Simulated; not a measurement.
# Pt2LuSi2, r2SCAN: a self-consistent calculation at fixed positions

Program: an electronic-structure code (development build), plane waves with its own PAW datasets. The cell is a known structure type with other elements put in, at an estimated volume. It was generated, and needn't be a real material.

## Input

Lengths are in Å, energies in eV and positions fractional. Keys for the starting density, mixing and convergence are left out.

```yaml
crystal:
  lattice:
    - [0.0, 4.229517, 0.0]
    - [4.229517, 0.0, 0.0]
    - [2.114758, 2.114758, -4.914297]
  atoms:
    - { symbol: Pt, position: [0.75, 0.25, 0.5] }
    - { symbol: Pt, position: [0.25, 0.75, 0.5] }
    - { symbol: Lu, position: [0.0, 0.0, 0.0] }
    - { symbol: Si, position: [0.375, 0.375, 0.25] }
    - { symbol: Si, position: [0.625, 0.625, 0.75] }
kpoints:
  mp_grid: { grid: [5, 5, 4], shift: [0.0, 0.0, 0.0] }
magnetization:
  spin_polarized: false
scf:
  occupations: { method: tetrahedron }
  lower_state_search: "off"
hamiltonian:
  pseudopotentials: { kind: paw }
  xc: r2scan
basis:
  ecutwfc: 500
```

## Result

- Free energy: -41100.3707 eV per cell, -8220.0741 eV per atom (its zero depends on the PAW datasets)
- Valence electrons: 69
- k-points at the start of the run: 33
- Spin: not polarised

Electrons near each atom are the smooth valence density's integral over a sphere (radii in Å: Pt 1.40, Lu 1.40, Si 1.40). The spheres may overlap, only waves up to 11 Å⁻¹ are summed, and the values aren't ionic charges.

| Atom | Electrons |
|---|---|
| Pt 1 | 17.27 |
| Pt 2 | 17.27 |
| Lu 3 | 22.71 |
| Si 4 | 3.78 |
| Si 5 | 3.78 |

Long-wave Fourier components of the smooth valence density, as its integral over the cell times exp(-iG·r), in electrons:

| h k l | d, Å | Re | Im |
|---|---|---|---|
| 0 0 1 | 4.914 | -8.36 | 0.00 |
| 0 1 0 | 3.885 | 16.8 | 0.00 |
| 0 1 1 | 3.885 | 16.8 | 0.00 |
| 1 0 0 | 3.885 | 16.8 | 0.00 |
| 1 0 1 | 3.885 | 16.8 | 0.00 |
| 1 1 1 | 2.991 | -2.59 | 0.00 |
| 1 -1 0 | 2.991 | -2.60 | 0.00 |
| 0 1 2 | 2.590 | 16.4 | 0.00 |
| 0 1 -1 | 2.590 | 16.4 | 0.00 |
| 1 0 2 | 2.590 | 16.4 | 0.00 |
| 1 0 -1 | 2.590 | 16.4 | 0.00 |
| 1 1 0 | 2.555 | 33.8 | 0.00 |
| 1 1 2 | 2.555 | 33.8 | 0.00 |
| 1 -1 1 | 2.555 | 33.8 | 0.00 |

This state isn't known to be the ground state.
